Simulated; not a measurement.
# W2O4, PBE +U: a self-consistent calculation at fixed positions

Program: an electronic-structure code (development build), plane waves with its own PAW datasets. The cell is a known structure type with other elements put in, at an estimated volume. It was generated, and needn't be a real material.

## Input

Lengths are in Å, energies in eV and positions fractional. Keys for the starting density, mixing and convergence are left out.

```yaml
crystal:
  lattice:
    - [4.6550624, 0.0, 0.0]
    - [0.0, 4.6550624, 0.0]
    - [0.0, 0.0, 3.06001308]
  atoms:
    - { symbol: W, position: [0.0, 0.0, 0.0], spin: 2.0 }
    - { symbol: W, position: [0.5, 0.5, 0.5], spin: 2.0 }
    - { symbol: O, position: [0.304, 0.304, 0.0] }
    - { symbol: O, position: [0.696, 0.696, 0.0] }
    - { symbol: O, position: [0.804, 0.196, 0.5] }
    - { symbol: O, position: [0.196, 0.804, 0.5] }
kpoints:
  mp_grid: { grid: [4, 4, 6], shift: [0.0, 0.0, 0.0] }
magnetization:
  spin_polarized: true
scf:
  occupations: { method: fermi_dirac, width: 0.0138 }
hamiltonian:
  pseudopotentials: { kind: paw }
  xc: pbe
  hubbard:
    projectors: all-electron-ortho-atomic
    sites: [{ species: W, l: d, u_eff: 3.54 }]
basis:
  ecutwfc: 420
```

## Result

- Free energy: -23032.6069 eV per cell, -3838.7678 eV per atom (its zero depends on the PAW datasets)
- Energy extrapolated to zero smearing: -23032.6068 eV per cell
- Valence electrons: 52
- k-points at the start of the run: 24
- Spin: collinear
- Total spin moment of the cell: about 4.0 μB

Electrons near each atom are the smooth valence density's integral over a sphere (radii in Å: W 1.40, O 0.95). The spheres may overlap, only waves up to 11 Å⁻¹ are summed, and the values aren't ionic charges. The spin moments are the program's own, from other spheres that don't overlap.

| Atom | Electrons | Spin moment, μB |
|---|---|---|
| W 1 | 13.05 | 1.00 |
| W 2 | 13.05 | 1.00 |
| O 3 | 5.88 | 0.00 |
| O 4 | 5.88 | 0.00 |
| O 5 | 5.88 | 0.00 |
| O 6 | 5.88 | 0.00 |

Long-wave Fourier components of the smooth valence density, as its integral over the cell times exp(-iG·r), in electrons:

| h k l | d, Å | Re | Im |
|---|---|---|---|
| 1 1 0 | 3.292 | 18.0 | 0.00 |
| 1 -1 0 | 3.292 | 18.0 | 0.00 |
| 0 1 1 | 2.557 | 6.56 | 0.00 |
| 0 1 -1 | 2.557 | 6.56 | 0.00 |
| 1 0 1 | 2.557 | 6.56 | 0.00 |
| 1 0 -1 | 2.557 | 6.56 | 0.00 |
| 0 2 0 | 2.328 | -0.85 | 0.00 |
| 2 0 0 | 2.328 | -0.85 | 0.00 |
| 1 1 1 | 2.241 | -12.5 | 0.00 |
| 1 1 -1 | 2.241 | -12.5 | 0.00 |
| 1 -1 1 | 2.241 | 12.5 | 0.00 |
| 1 -1 -1 | 2.241 | 12.5 | 0.00 |
| 1 2 0 | 2.082 | 7.65 | 0.00 |
| 1 -2 0 | 2.082 | -7.65 | 0.00 |

This state isn't known to be the ground state.
